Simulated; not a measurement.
# Ba2F2Zn2Sb2, PBE: a self-consistent calculation at fixed positions

Program: an electronic-structure code (development build), plane waves with its own PAW datasets. The cell is disordered. It was generated, and needn't be a real material.

## Input

Lengths are in Å, energies in eV and positions fractional. Keys for the starting density, mixing and convergence are left out.

```yaml
crystal:
  lattice:
    - [4.665359, 1.5727, 0.115553]
    - [-0.571832, 5.642681, 0.666454]
    - [0.550654, 0.609457, 7.158257]
  atoms:
    - { symbol: Ba, position: [0.242164, 0.77295, 0.023987] }
    - { symbol: Ba, position: [0.639082, 0.174444, 0.256592] }
    - { symbol: F, position: [0.850868, 0.57849, 0.288394] }
    - { symbol: F, position: [0.175833, 0.971911, 0.357482] }
    - { symbol: Zn, position: [0.694879, 0.08, 0.829355] }
    - { symbol: Zn, position: [0.491465, 0.599432, 0.506349] }
    - { symbol: Sb, position: [0.051811, 0.263682, 0.552965] }
    - { symbol: Sb, position: [0.934351, 0.755491, 0.597378] }
kpoints:
  mp_grid: { grid: [4, 4, 3], shift: [0.0, 0.5, 0.0] }
magnetization:
  spin_polarized: false
scf:
  occupations: { method: fermi_dirac }
  lower_state_search: "off"
hamiltonian:
  pseudopotentials: { kind: paw }
  xc: pbe
basis:
  ecutwfc: 420
```

## Result

- Free energy: -33123.4741 eV per cell, -4140.4343 eV per atom (its zero depends on the PAW datasets)
- Energy extrapolated to zero smearing: -33123.4157 eV per cell
- Valence electrons: 88
- k-points at the start of the run: 24
- Spin: not polarised

Electrons near each atom are the smooth valence density's integral over a sphere (radii in Å: Ba 1.40, F 0.96, Zn 1.40, Sb 1.40). The spheres may overlap, only waves up to 11 Å⁻¹ are summed, and the values aren't ionic charges.

| Atom | Electrons |
|---|---|
| Ba 1 | 7.39 |
| Ba 2 | 7.46 |
| F 3 | 6.69 |
| F 4 | 6.73 |
| Zn 5 | 11.23 |
| Zn 6 | 11.19 |
| Sb 7 | 13.18 |
| Sb 8 | 13.25 |

Long-wave Fourier components of the smooth valence density, as its integral over the cell times exp(-iG·r), in electrons:

| h k l | d, Å | Re | Im |
|---|---|---|---|
| 0 0 1 | 7.047 | -27.8 | 1.63 |
| 0 1 0 | 5.485 | 4.94 | 5.97 |
| 1 0 0 | 4.783 | 11.3 | 8.24 |
| 0 1 1 | 4.736 | 11.8 | 3.07 |
| 1 0 1 | 4.121 | -17.7 | 5.13 |
| 1 1 0 | 4.039 | 6.46 | 1.51 |
| 0 1 -1 | 4.011 | 9.78 | -7.63 |
| 1 1 1 | 3.844 | -8.52 | 11.5 |
| 1 0 -1 | 3.813 | -6.06 | -1.38 |
| 0 0 2 | 3.523 | 8.81 | -1.02 |
| 1 -1 0 | 3.287 | -0.42 | -0.71 |
| 1 1 -1 | 3.241 | 14.5 | 14.3 |
| 0 1 2 | 3.224 | -3.31 | 17.9 |
| 1 -1 -1 | 3.031 | -5.28 | -1.51 |

This state isn't known to be the ground state.
